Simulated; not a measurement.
# Al6Zr2, r2SCAN: a self-consistent calculation at fixed positions

Program: an electronic-structure code (development build), plane waves with its own PAW datasets. The cell is strained, with displaced atoms. It was generated, and needn't be a real material.

## Input

Lengths are in Å, energies in eV and positions fractional. Keys for the starting density, mixing and convergence are left out.

```yaml
crystal:
  lattice:
    - [-0.028919, 4.092375, 0.027759]
    - [4.056157, -0.028919, 0.012942]
    - [1.985649, 1.971739, -8.865007]
  atoms:
    - { symbol: Al, position: [0.731539, 0.263746, 0.506368] }
    - { symbol: Al, position: [0.277556, 0.78425, 0.499328] }
    - { symbol: Zr, position: [0.079818, 0.089448, 0.779406] }
    - { symbol: Zr, position: [0.877437, 0.897441, 0.228814] }
    - { symbol: Al, position: [0.495069, 0.997618, 0.015137] }
    - { symbol: Al, position: [0.006157, 0.493521, 0.999494] }
    - { symbol: Al, position: [0.395103, 0.378906, 0.281583] }
    - { symbol: Al, position: [0.625147, 0.626167, 0.742406] }
kpoints:
  mp_grid: { grid: [5, 5, 2], shift: [0.5, 0.0, 0.0] }
magnetization:
  spin_polarized: false
scf:
  occupations: { method: fermi_dirac }
  lower_state_search: "off"
hamiltonian:
  pseudopotentials: { kind: paw }
  xc: r2scan
basis:
  ecutwfc: 500
```

## Result

- Free energy: -11635.8804 eV per cell, -1454.4850 eV per atom (its zero depends on the PAW datasets)
- Energy extrapolated to zero smearing: -11635.8379 eV per cell
- Valence electrons: 42
- k-points at the start of the run: 26
- Spin: not polarised

Electrons near each atom are the smooth valence density's integral over a sphere (radii in Å: Al 1.40, Zr 1.40). The spheres may overlap, only waves up to 11 Å⁻¹ are summed, and the values aren't ionic charges.

| Atom | Electrons |
|---|---|
| Al 1 | 2.04 |
| Al 2 | 2.04 |
| Zr 3 | 10.10 |
| Zr 4 | 10.12 |
| Al 5 | 2.18 |
| Al 6 | 2.18 |
| Al 7 | 2.14 |
| Al 8 | 2.10 |

Long-wave Fourier components of the smooth valence density, as the integral over the cell of the density times exp(-iG·r), in electrons:

| h k l | d, Å | Re | Im |
|---|---|---|---|
| 0 0 1 | 8.885 | 2.87 | -0.19 |
| 0 0 2 | 4.442 | -13.1 | 0.88 |
| 1 0 0 | 3.999 | 10.4 | 1.78 |
| 1 0 1 | 3.976 | 10.1 | 1.45 |
| 0 1 0 | 3.960 | 11.3 | 0.52 |
| 0 1 1 | 3.949 | 9.20 | 0.17 |
| 1 0 -1 | 3.388 | -4.60 | -1.13 |
| 0 1 -1 | 3.357 | -4.62 | -0.24 |
| 1 0 2 | 3.345 | -6.48 | -0.85 |
| 0 1 2 | 3.336 | -6.71 | -0.34 |
| 0 0 3 | 2.962 | -5.03 | 0.24 |
| 1 -1 0 | 2.901 | 10.4 | 0.93 |
| 1 1 1 | 2.860 | 9.95 | 1.68 |
| 1 -1 -1 | 2.762 | 1.21 | 0.26 |

This state isn't known to be the ground state.
